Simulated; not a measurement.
# La2Pd4, LDA with spin-orbit coupling: a self-consistent calculation at fixed positions

Program: an electronic-structure code (development build), plane waves with its own PAW datasets. The cell is strained, with displaced atoms. It was generated, and needn't be a real material.

## Input

Lengths are in Å, energies in eV and positions fractional. Keys for the starting density, mixing and convergence are left out.

```yaml
crystal:
  lattice:
    - [-2.134212, 1.986757, 4.912173]
    - [4.202543, 0.034973, -0.042851]
    - [2.204157, 6.196412, -4.982786]
  atoms:
    - { symbol: La, position: [0.00308, 0.956817, 0.005108] }
    - { symbol: La, position: [0.501482, 0.022422, 0.48999] }
    - { symbol: Pd, position: [0.086976, 0.223141, 0.603579], spin: 1, spin_axis: [0.26713, 0.75097, -0.60389] }
    - { symbol: Pd, position: [0.649859, 0.23564, 0.120558], spin: 1, spin_axis: [0.26713, 0.75097, -0.60389] }
    - { symbol: Pd, position: [0.402192, 0.759423, 0.868971], spin: 1, spin_axis: [0.26713, 0.75097, -0.60389] }
    - { symbol: Pd, position: [0.894619, 0.740815, 0.383254], spin: 1, spin_axis: [0.26713, 0.75097, -0.60389] }
kpoints:
  mp_grid: { grid: [4, 5, 3], shift: [0.0, 0.5, 0.0] }
magnetization:
  noncollinear: true
  spin_orbit: true
scf:
  occupations: { method: fermi_dirac }
hamiltonian:
  pseudopotentials: { kind: paw_fr }
  xc: lda
basis:
  ecutwfc: 420
```

## Result

- Free energy: -39549.7128 eV per cell, -6591.6188 eV per atom (its zero depends on the PAW datasets)
- Energy extrapolated to zero smearing: -39549.6353 eV per cell
- Valence electrons: 94
- k-points at the start of the run: 60
- Spin: spinor wavefunctions, with every site's spin moment under 0.01 μB

Electrons near each atom are the smooth valence density's integral over a sphere (radii in Å: La 1.40, Pd 1.40). The spheres may overlap, only waves up to 11 Å⁻¹ are summed, and the values aren't ionic charges.

| Atom | Electrons |
|---|---|
| La 1 | 8.11 |
| La 2 | 8.12 |
| Pd 3 | 17.14 |
| Pd 4 | 17.12 |
| Pd 5 | 17.08 |
| Pd 6 | 17.17 |

Long-wave Fourier components of the smooth valence density, as its integral over the cell times exp(-iG·r), in electrons:

| h k l | d, Å | Re | Im |
|---|---|---|---|
| 0 0 1 | 7.597 | -2.19 | -1.14 |
| 1 0 0 | 5.068 | 3.66 | 5.00 |
| 1 0 -1 | 4.907 | -46.1 | 5.06 |
| 1 -1 -1 | 3.891 | 10.4 | -0.79 |
| 0 1 0 | 3.834 | 14.5 | 0.92 |
| 0 0 2 | 3.799 | 15.8 | 0.74 |
| 1 0 1 | 3.753 | 3.49 | -0.71 |
| 0 1 1 | 3.678 | -1.97 | 3.31 |
| 1 -1 0 | 3.655 | -3.64 | 0.46 |
| 1 0 -2 | 3.563 | 0.90 | 4.63 |
| 1 -1 -2 | 3.299 | -0.41 | -2.81 |
| 0 1 -1 | 3.215 | 1.90 | 0.69 |
| 0 1 2 | 2.956 | -36.8 | -5.44 |
| 1 -1 1 | 2.907 | -36.9 | 3.11 |

This state isn't known to be the ground state.
